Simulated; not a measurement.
# C2OH4I2, a composed functional: a self-consistent calculation at fixed positions

Program: an electronic-structure code (development build), plane waves with its own PAW datasets. The system is an isolated atom, molecule or cluster in a periodic box.

## Input

Lengths are in Å, energies in eV and positions fractional. Keys for the starting density, mixing and convergence are left out.

```yaml
crystal:
  lattice:
    - [13.378673, 0.0, 0.0]
    - [0.0, 13.5082, 0.0]
    - [0.0, 0.0, 14.350314]
  atoms:
    - { symbol: C, position: [0.42093454, 0.557578774, 0.50319813] }
    - { symbol: O, position: [0.52533029, 0.528588071, 0.491973482] }
    - { symbol: C, position: [0.545404376, 0.520610973, 0.3944767] }
    - { symbol: H, position: [0.376068676, 0.505158476, 0.47001832] }
    - { symbol: H, position: [0.411231934, 0.627537346, 0.470755599] }
    - { symbol: I, position: [0.387906001, 0.569439535, 0.649394436] }
    - { symbol: I, position: [0.522261335, 0.372462654, 0.350605564] }
    - { symbol: H, position: [0.623931324, 0.54214693, 0.38451084] }
    - { symbol: H, position: [0.500381876, 0.571209068, 0.35672721] }
kpoints:
  mp_grid: { grid: [1, 1, 1], shift: [0, 0, 0] }
magnetization:
  spin_polarized: false
scf:
  occupations: { method: fixed }
hamiltonian:
  pseudopotentials: { kind: paw }
  xc:
    exchange: pbe
    correlation: pbe
    exx: { coeff: 0.223, omega: 0.236 }
basis:
  ecutwfc: 420
```

## Result

- Free energy: -16165.1958 eV per cell, -1796.1329 eV per atom (its zero depends on the PAW datasets)
- Valence electrons: 52
- k-points at the start of the run: 1
- Spin: not polarised

Electrons near each atom are the smooth valence density's integral over a sphere (radii in Å: C 1.06, O 0.95, H 0.66, I 1.40). The spheres may overlap, only waves up to 11 Å⁻¹ are summed, and the values aren't ionic charges.

| Atom | Electrons |
|---|---|
| C 1 | 4.52 |
| O 2 | 5.92 |
| C 3 | 4.56 |
| H 4 | 0.95 |
| H 5 | 0.93 |
| I 6 | 15.12 |
| I 7 | 15.16 |
| H 8 | 0.87 |
| H 9 | 0.93 |

Long-wave Fourier components of the smooth valence density, as its integral over the cell times exp(-iG·r), in electrons:

| h k l | d, Å | Re | Im |
|---|---|---|---|
| 0 0 1 | 14.350 | -35.7 | -4.23 |
| 0 1 0 | 13.508 | -43.2 | -0.69 |
| 1 0 0 | 13.379 | -45.0 | -8.66 |
| 0 1 1 | 9.836 | 16.3 | 0.26 |
| 0 1 -1 | 9.836 | 44.1 | -2.32 |
| 1 0 1 | 9.786 | 42.2 | 12.2 |
| 1 0 -1 | 9.786 | 19.9 | -1.30 |
| 1 1 0 | 9.506 | 43.7 | 10.4 |
| 1 -1 0 | 9.506 | 30.6 | 5.39 |
| 1 1 1 | 7.925 | -27.5 | -6.39 |
| 1 1 -1 | 7.925 | -32.9 | -3.81 |
| 1 -1 1 | 7.925 | -43.9 | -10.7 |
| 1 -1 -1 | 7.925 | -0.45 | 1.17 |
| 0 0 2 | 7.175 | 2.46 | 6.06 |

This state isn't known to be the ground state.
